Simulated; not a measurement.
# Yb2Br4, a composed functional: a self-consistent calculation at fixed positions

Program: an electronic-structure code (development build), plane waves with its own PAW datasets. The cell is a known structure type with other elements put in, at an estimated volume. It was generated, and needn't be a real material.

## Input

Lengths are in Å, energies in eV and positions fractional. Keys for the starting density, mixing and convergence are left out.

```yaml
crystal:
  lattice:
    - [7.234523, 0.0, 0.0]
    - [0.0, 6.508995, 0.0]
    - [0.0, 0.0, 3.802468]
  atoms:
    - { symbol: Yb, position: [0.0, 0.0, 0.0] }
    - { symbol: Yb, position: [0.5, 0.5, 0.5] }
    - { symbol: Br, position: [0.359, 0.27, 0.0] }
    - { symbol: Br, position: [0.641, 0.73, 0.0] }
    - { symbol: Br, position: [0.859, 0.23, 0.5] }
    - { symbol: Br, position: [0.141, 0.77, 0.5] }
kpoints:
  mp_grid: { grid: [3, 3, 5], shift: [0.5, 0.5, 0.5] }
magnetization:
  spin_polarized: false
scf:
  occupations: { method: fermi_dirac }
  lower_state_search: "off"
hamiltonian:
  pseudopotentials: { kind: paw }
  xc: { exchange: { pbe: 0.14, slater: 0.86 }, correlation: vwn5 }
basis:
  ecutwfc: 420
```

## Result

- Free energy: -38071.0620 eV per cell, -6345.1770 eV per atom (its zero depends on the PAW datasets)
- Energy extrapolated to zero smearing: -38071.0555 eV per cell
- Valence electrons: 76
- k-points at the start of the run: 12
- Spin: not polarised

Electrons near each atom are the smooth valence density's integral over a sphere (radii in Å: Yb 1.40, Br 1.40). The spheres may overlap, only waves up to 11 Å⁻¹ are summed, and the values aren't ionic charges.

| Atom | Electrons |
|---|---|
| Yb 1 | 22.29 |
| Yb 2 | 22.29 |
| Br 3 | 6.22 |
| Br 4 | 6.22 |
| Br 5 | 6.22 |
| Br 6 | 6.22 |

Long-wave Fourier components of the smooth valence density, as its integral over the cell times exp(-iG·r), in electrons:

| h k l | d, Å | Re | Im |
|---|---|---|---|
| 1 1 0 | 4.839 | 42.0 | 0.00 |
| 1 -1 0 | 4.839 | 42.0 | 0.00 |
| 2 0 0 | 3.617 | 33.5 | 0.00 |
| 1 0 1 | 3.366 | 26.3 | 0.00 |
| 1 0 -1 | 3.366 | 26.3 | 0.00 |
| 0 1 1 | 3.283 | 32.9 | 0.00 |
| 0 1 -1 | 3.283 | 32.9 | 0.00 |
| 0 2 0 | 3.255 | 21.9 | 0.00 |
| 2 1 0 | 3.162 | 12.4 | 0.00 |
| 2 -1 0 | 3.162 | -12.4 | 0.00 |
| 1 1 1 | 2.990 | -8.74 | 0.00 |
| 1 1 -1 | 2.990 | -8.74 | 0.00 |
| 1 -1 1 | 2.990 | 8.74 | 0.00 |
| 1 -1 -1 | 2.990 | 8.74 | 0.00 |

This state isn't known to be the ground state.
